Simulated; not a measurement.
# Cl6YLiCs2, a composed functional: a self-consistent calculation at fixed positions

Program: an electronic-structure code (development build), plane waves with its own PAW datasets. The cell is a crystal's, with a point defect. It was generated, and needn't be a real material.

## Input

Lengths are in Å, energies in eV and positions fractional. Keys for the starting density, mixing and convergence are left out.

```yaml
crystal:
  lattice:
    - [0.000302, 5.271237, 5.255834]
    - [5.258079, 0.002239, 5.253897]
    - [5.263717, 5.274938, -0.003399]
  atoms:
    - { symbol: Cl, position: [0.009475, 0.002257, 0.008713] }
    - { symbol: Cl, position: [0.732729, 0.25936, 0.238385] }
    - { symbol: Cl, position: [0.247481, 0.764023, 0.262122] }
    - { symbol: Cl, position: [0.246919, 0.759332, 0.735989] }
    - { symbol: "Y", position: [0.753303, 0.25478, 0.766066] }
    - { symbol: Cl, position: [0.255139, 0.262261, 0.757616] }
    - { symbol: Cl, position: [0.742082, 0.750361, 0.249925] }
    - { symbol: Li, position: [0.486224, 0.495472, 0.497562] }
    - { symbol: Cs, position: [0.261344, 0.25043, 0.228085] }
    - { symbol: Cs, position: [0.764313, 0.73946, 0.750835] }
kpoints:
  mp_grid: { grid: [3, 3, 3], shift: [0.0, 0.5, 0.5] }
magnetization:
  spin_polarized: false
scf:
  occupations: { method: fermi_dirac, width: 0.0199 }
  lower_state_search: "off"
hamiltonian:
  pseudopotentials: { kind: paw }
  xc:
    exchange: { pbe: { weight: 1.0, kappa: 1.104, mu: 0.2603 } }
    correlation: lda
total_charge: -2
basis:
  ecutwfc: 420
```

## Result

- Free energy: -22342.5779 eV per cell, -2234.2578 eV per atom (its zero depends on the PAW datasets)
- Energy extrapolated to zero smearing: -22342.5731 eV per cell
- Valence electrons: 76
- k-points at the start of the run: 14
- Spin: not polarised

Electrons near each atom are the smooth valence density's integral over a sphere (radii in Å: Cl 1.28, Y 1.40, Li 1.40, Cs 1.40). The spheres may overlap, only waves up to 11 Å⁻¹ are summed, and the values aren't ionic charges.

| Atom | Electrons |
|---|---|
| Cl 1 | 6.42 |
| Cl 2 | 6.32 |
| Cl 3 | 6.34 |
| Cl 4 | 6.30 |
| Y 5 | 8.93 |
| Cl 6 | 6.32 |
| Cl 7 | 6.30 |
| Li 8 | 2.74 |
| Cs 9 | 6.76 |
| Cs 10 | 6.76 |

Long-wave Fourier components of the smooth valence density, as its integral over the cell times exp(-iG·r), in electrons:

| h k l | d, Å | Re | Im |
|---|---|---|---|
| 0 0 1 | 6.082 | 5.04 | 2.20 |
| 1 1 1 | 6.077 | 2.47 | 1.54 |
| 1 0 0 | 6.077 | 2.88 | 1.93 |
| 0 1 0 | 6.074 | 2.90 | -2.69 |
| 1 0 1 | 5.272 | 5.20 | 2.73 |
| 0 1 1 | 5.261 | 9.91 | -4.41 |
| 1 1 0 | 5.257 | 10.1 | 0.03 |
| 1 1 2 | 3.726 | 4.22 | 0.73 |
| 0 1 -1 | 3.723 | 3.89 | -1.81 |
| 2 1 1 | 3.722 | 4.03 | 2.78 |
| 1 -1 0 | 3.722 | 4.02 | -2.12 |
| 1 0 -1 | 3.720 | 7.63 | -0.34 |
| 1 2 1 | 3.716 | 7.57 | -1.51 |
| 1 0 2 | 3.179 | 1.14 | -2.50 |

This state isn't known to be the ground state.
